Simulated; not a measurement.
# Yb2Cd4, r2SCAN: a self-consistent calculation at fixed positions

Program: an electronic-structure code (development build), plane waves with its own PAW datasets. The cell is a known structure type with other elements put in, at an estimated volume. It was generated, and needn't be a real material.

## Input

Lengths are in Å, energies in eV and positions fractional. Keys for the starting density, mixing and convergence are left out.

```yaml
crystal:
  lattice:
    - [-2.560165, 4.100855, 4.237457]
    - [5.12033, 0.0, 0.0]
    - [2.560165, 4.100855, -4.237457]
  atoms:
    - { symbol: Yb, position: [0.8003, 0.5503, 0.6997] }
    - { symbol: Yb, position: [0.1997, 0.4497, 0.3003] }
    - { symbol: Cd, position: [0.2228, 0.1641, 0.8946] }
    - { symbol: Cd, position: [0.6054, 0.1641, 0.2772] }
    - { symbol: Cd, position: [0.7772, 0.8359, 0.1054] }
    - { symbol: Cd, position: [0.3946, 0.8359, 0.7228] }
kpoints:
  mp_grid: { grid: [3, 4, 3], shift: [0.0, 0.0, 0.0] }
magnetization:
  spin_polarized: false
scf:
  occupations: { method: fermi_dirac }
  lower_state_search: standard
hamiltonian:
  pseudopotentials: { kind: paw }
  xc: r2scan
basis:
  ecutwfc: 500
```

## Result

- Free energy: -60686.0963 eV per cell, -10114.3494 eV per atom (its zero depends on the PAW datasets)
- Energy extrapolated to zero smearing: -60685.9717 eV per cell
- Valence electrons: 128
- k-points at the start of the run: 14
- Spin: not polarised

Electrons near each atom are the smooth valence density's integral over a sphere (radii in Å: Yb 1.40, Cd 1.40). The spheres may overlap, only waves up to 11 Å⁻¹ are summed, and the values aren't ionic charges.

| Atom | Electrons |
|---|---|
| Yb 1 | 21.88 |
| Yb 2 | 21.88 |
| Cd 3 | 18.73 |
| Cd 4 | 18.73 |
| Cd 5 | 18.73 |
| Cd 6 | 18.73 |

Long-wave Fourier components of the smooth valence density, as the integral over the cell of the density times exp(-iG·r), in electrons:

| h k l | d, Å | Re | Im |
|---|---|---|---|
| 0 0 1 | 5.894 | 8.90 | 0.00 |
| 1 0 0 | 5.894 | -8.90 | 0.00 |
| 0 1 0 | 4.383 | -3.37 | 0.00 |
| 1 -1 -1 | 4.383 | -3.37 | 0.00 |
| 1 0 -1 | 4.237 | 0.62 | 0.00 |
| 1 0 1 | 4.101 | 9.22 | 0.00 |
| 0 1 -1 | 3.033 | 36.7 | 0.00 |
| 1 1 0 | 3.033 | -36.7 | 0.00 |
| 1 -1 -2 | 3.033 | 36.8 | 0.00 |
| 2 -1 -1 | 3.033 | -36.8 | 0.00 |
| 0 1 2 | 2.994 | 51.6 | 0.00 |
| 1 1 1 | 2.994 | 51.6 | 0.00 |
| 1 -1 1 | 2.994 | 51.6 | 0.00 |
| 2 -1 0 | 2.994 | 51.6 | 0.00 |

This state isn't known to be the ground state.
